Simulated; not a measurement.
# Sr2Ge2O6, r2SCAN: a self-consistent calculation at fixed positions

Program: an electronic-structure code (development build), plane waves with its own PAW datasets. The cell is a known structure type with other elements put in, at an estimated volume, with no exact symmetry. It was generated, and needn't be a real material.

## Input

Lengths are in Å, energies in eV and positions fractional. Keys for the starting density, mixing and convergence are left out.

```yaml
crystal:
  lattice:
    - [3.76970997, 0.05501197, -3.65940362]
    - [0.06765644, 3.81996479, 0.01264446]
    - [3.89207814, 0.0803009, 3.7817718]
  atoms:
    - { symbol: Sr, position: [0.999817, 0.017328, 0.98706] }
    - { symbol: Sr, position: [0.490216, 0.991276, 0.502745] }
    - { symbol: Ge, position: [0.983361, 0.51676, 0.529699] }
    - { symbol: Ge, position: [0.500927, 0.480842, 0.989873] }
    - { symbol: O, position: [0.248466, 0.511722, 0.764183] }
    - { symbol: O, position: [0.734328, 0.466046, 0.246403] }
    - { symbol: O, position: [0.992294, 0.030868, 0.521191] }
    - { symbol: O, position: [0.483659, 0.033582, 0.964235] }
    - { symbol: O, position: [0.248685, 0.509996, 0.246222] }
    - { symbol: O, position: [0.747696, 0.486428, 0.762056] }
kpoints:
  mp_grid: { grid: [4, 5, 4], shift: [0.0, 0.0, 0.0] }
magnetization:
  spin_polarized: false
scf:
  occupations: { method: fermi_dirac }
  lower_state_search: "off"
hamiltonian:
  pseudopotentials: { kind: paw }
  xc: r2scan
basis:
  ecutwfc: 500
```

## Result

- Free energy: -19134.8576 eV per cell, -1913.4858 eV per atom (its zero depends on the PAW datasets)
- Energy extrapolated to zero smearing: -19134.8571 eV per cell
- Valence electrons: 84
- k-points at the start of the run: 42
- Spin: not polarised

Electrons near each atom are the smooth valence density's integral over a sphere (radii in Å: Sr 1.40, Ge 1.40, O 0.95). The spheres may overlap, only waves up to 11 Å⁻¹ are summed, and the values aren't ionic charges.

| Atom | Electrons |
|---|---|
| Sr 1 | 8.16 |
| Sr 2 | 8.14 |
| Ge 3 | 14.30 |
| Ge 4 | 15.06 |
| O 5 | 5.87 |
| O 6 | 5.78 |
| O 7 | 5.82 |
| O 8 | 5.90 |
| O 9 | 5.78 |
| O 10 | 5.98 |

Long-wave Fourier components of the smooth valence density, as the integral over the cell of the density times exp(-iG·r), in electrons:

| h k l | d, Å | Re | Im |
|---|---|---|---|
| 0 0 1 | 5.423 | 1.30 | 5.60 |
| 1 0 0 | 5.251 | -0.58 | 0.47 |
| 1 0 1 | 3.828 | -19.2 | 0.17 |
| 0 1 0 | 3.818 | -19.4 | -3.40 |
| 1 0 -1 | 3.719 | -18.8 | -3.10 |
| 0 1 1 | 3.166 | -1.61 | -3.35 |
| 1 1 0 | 3.118 | 2.38 | 0.11 |
| 0 1 -1 | 3.080 | -0.83 | -2.73 |
| 1 -1 0 | 3.059 | -1.41 | -3.01 |
| 1 1 1 | 2.752 | 17.8 | 0.12 |
| 0 0 2 | 2.711 | 16.3 | 0.12 |
| 1 -1 -1 | 2.672 | 16.6 | -0.05 |
| 1 -1 1 | 2.657 | 17.7 | -2.09 |
| 1 1 -1 | 2.656 | 17.0 | 4.21 |

This state isn't known to be the ground state.
